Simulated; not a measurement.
# As4Er2Ir8, r2SCAN: a self-consistent calculation at fixed positions

Program: an electronic-structure code (development build), plane waves with its own PAW datasets. The cell is a known structure type with other elements put in, at an estimated volume. It was generated, and needn't be a real material.

## Input

Lengths are in Å, energies in eV and positions fractional. Keys for the starting density, mixing and convergence are left out.

```yaml
crystal:
  lattice:
    - [7.497335, 0.0, 0.0]
    - [0.0, 7.497335, 0.0]
    - [0.0, 0.0, 3.90368]
  atoms:
    - { symbol: As, position: [0.216, 0.784, 0.0] }
    - { symbol: As, position: [0.716, 0.716, 0.5] }
    - { symbol: As, position: [0.784, 0.216, 0.0] }
    - { symbol: As, position: [0.284, 0.284, 0.5] }
    - { symbol: Er, position: [0.0, 0.0, 0.5] }
    - { symbol: Er, position: [0.5, 0.5, 0.0] }
    - { symbol: Ir, position: [0.3482, 0.0926, 0.0] }
    - { symbol: Ir, position: [0.4074, 0.8482, 0.5] }
    - { symbol: Ir, position: [0.6518, 0.9074, 0.0] }
    - { symbol: Ir, position: [0.5926, 0.1518, 0.5] }
    - { symbol: Ir, position: [0.8482, 0.4074, 0.5] }
    - { symbol: Ir, position: [0.9074, 0.6518, 0.0] }
    - { symbol: Ir, position: [0.1518, 0.5926, 0.5] }
    - { symbol: Ir, position: [0.0926, 0.3482, 0.0] }
kpoints:
  mp_grid: { grid: [3, 3, 5], shift: [0.0, 0.0, 0.5] }
magnetization:
  spin_polarized: false
scf:
  occupations: { method: fermi_dirac }
  lower_state_search: standard
hamiltonian:
  pseudopotentials: { kind: paw }
  xc: r2scan
basis:
  ecutwfc: 500
```

## Result

- Free energy: -139247.2579 eV per cell, -9946.2327 eV per atom (its zero depends on the PAW datasets)
- Energy extrapolated to zero smearing: -139246.8066 eV per cell
- Valence electrons: 240
- k-points at the start of the run: 9
- Spin: not polarised

Electrons near each atom are the smooth valence density's integral over a sphere (radii in Å: As 1.40, Er 1.40, Ir 1.40). The spheres may overlap, only waves up to 11 Å⁻¹ are summed, and the values aren't ionic charges.

| Atom | Electrons |
|---|---|
| As 1 | 14.79 |
| As 2 | 14.79 |
| As 3 | 14.79 |
| As 4 | 14.79 |
| Er 5 | 20.03 |
| Er 6 | 20.03 |
| Ir 7 | 16.34 |
| Ir 8 | 16.34 |
| Ir 9 | 16.34 |
| Ir 10 | 16.34 |
| Ir 11 | 16.34 |
| Ir 12 | 16.34 |
| Ir 13 | 16.34 |
| Ir 14 | 16.34 |

Long-wave Fourier components of the smooth valence density, as its integral over the cell times exp(-iG·r), in electrons:

| h k l | d, Å | Re | Im |
|---|---|---|---|
| 1 1 0 | 5.301 | -14.9 | 0.00 |
| 1 -1 0 | 5.301 | -14.9 | 0.00 |
| 0 2 0 | 3.749 | -5.34 | 0.00 |
| 2 0 0 | 3.749 | -5.34 | 0.00 |
| 0 1 1 | 3.462 | -10.7 | 0.00 |
| 0 1 -1 | 3.462 | -10.7 | 0.00 |
| 1 0 1 | 3.462 | -10.7 | 0.00 |
| 1 0 -1 | 3.462 | -10.7 | 0.00 |
| 1 2 0 | 3.353 | 7.11 | 0.00 |
| 1 -2 0 | 3.353 | -7.11 | 0.00 |
| 2 1 0 | 3.353 | 7.11 | 0.00 |
| 2 -1 0 | 3.353 | -7.11 | 0.00 |
| 1 1 1 | 3.143 | 2.00 | 0.00 |
| 1 1 -1 | 3.143 | 2.00 | 0.00 |

This state isn't known to be the ground state.
